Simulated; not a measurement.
# Hg4Cd4Cl4Se4, r2SCAN: a self-consistent calculation at fixed positions

Program: an electronic-structure code (development build), plane waves with its own PAW datasets. The cell is a known structure type with other elements put in, at an estimated volume, with no exact symmetry. It was generated, and needn't be a real material.

## Input

Lengths are in Å, energies in eV and positions fractional. Keys for the starting density, mixing and convergence are left out.

```yaml
crystal:
  lattice:
    - [9.32253504, -0.05955719, -0.00940626]
    - [4.72201094, -9.53043035, -0.04279691]
    - [0.00481641, -0.01912367, -4.77079036]
  atoms:
    - { symbol: Hg, position: [0.746098, 0.003095, 0.465961] }
    - { symbol: Hg, position: [0.272526, 0.991247, 0.476672] }
    - { symbol: Hg, position: [0.845081, 0.299272, 0.516766] }
    - { symbol: Hg, position: [0.147879, 0.724317, 0.519337] }
    - { symbol: Cd, position: [0.571147, 0.279162, 0.974045] }
    - { symbol: Cd, position: [0.436953, 0.724701, 0.984833] }
    - { symbol: Cd, position: [0.847582, 0.709954, 0.008172] }
    - { symbol: Cd, position: [0.142892, 0.271899, 0.030875] }
    - { symbol: Cl, position: [0.734986, 0.500892, 0.001437] }
    - { symbol: Cl, position: [0.250962, 0.498173, 0.996363] }
    - { symbol: Cl, position: [0.481925, 0.019582, 0.963801] }
    - { symbol: Cl, position: [0.998468, 0.988103, 0.9793] }
    - { symbol: Se, position: [0.60887, 0.247008, 0.516352] }
    - { symbol: Se, position: [0.38075, 0.751836, 0.477303] }
    - { symbol: Se, position: [0.867176, 0.72962, 0.46206] }
    - { symbol: Se, position: [0.164374, 0.264341, 0.493627] }
kpoints:
  mp_grid: { grid: [2, 2, 4], shift: [0.0, 0.0, 0.5] }
magnetization:
  spin_polarized: false
scf:
  occupations: { method: fermi_dirac }
  lower_state_search: "off"
hamiltonian:
  pseudopotentials: { kind: paw }
  xc: r2scan
basis:
  ecutwfc: 500
```

## Result

- Free energy: -114631.6565 eV per cell, -7164.4785 eV per atom (its zero depends on the PAW datasets)
- Energy extrapolated to zero smearing: -114631.5166 eV per cell
- Valence electrons: 252
- k-points at the start of the run: 8
- Spin: not polarised

Electrons near each atom are the smooth valence density's integral over a sphere (radii in Å: Hg 1.40, Cd 1.40, Cl 1.28, Se 1.40). The spheres may overlap, only waves up to 11 Å⁻¹ are summed, and the values aren't ionic charges.

| Atom | Electrons |
|---|---|
| Hg 1 | 18.62 |
| Hg 2 | 18.67 |
| Hg 3 | 18.61 |
| Hg 4 | 18.65 |
| Cd 5 | 18.88 |
| Cd 6 | 18.85 |
| Cd 7 | 18.93 |
| Cd 8 | 18.89 |
| Cl 9 | 6.19 |
| Cl 10 | 6.17 |
| Cl 11 | 6.17 |
| Cl 12 | 6.15 |
| Se 13 | 15.54 |
| Se 14 | 15.61 |
| Se 15 | 15.36 |
| Se 16 | 15.29 |

Long-wave Fourier components of the smooth valence density, as its integral over the cell times exp(-iG·r), in electrons:

| h k l | d, Å | Re | Im |
|---|---|---|---|
| 0 1 0 | 9.500 | 12.3 | 0.50 |
| 1 1 0 | 8.412 | 3.98 | -1.49 |
| 1 0 0 | 8.327 | 1.39 | -1.00 |
| 1 2 0 | 5.270 | -3.88 | 4.46 |
| 1 -1 0 | 5.208 | -18.1 | -7.74 |
| 0 0 1 | 4.771 | -30.1 | -4.17 |
| 0 2 0 | 4.750 | -90.4 | 1.08 |
| 2 1 0 | 4.661 | -86.2 | 5.12 |
| 0 1 1 | 4.277 | -28.3 | -4.73 |
| 0 1 -1 | 4.250 | -36.8 | 3.81 |
| 2 2 0 | 4.206 | -19.0 | 4.61 |
| 2 0 0 | 4.163 | -31.8 | 3.66 |
| 1 1 1 | 4.159 | -25.5 | 6.66 |
| 1 0 -1 | 4.143 | -20.1 | 8.96 |

This state isn't known to be the ground state.
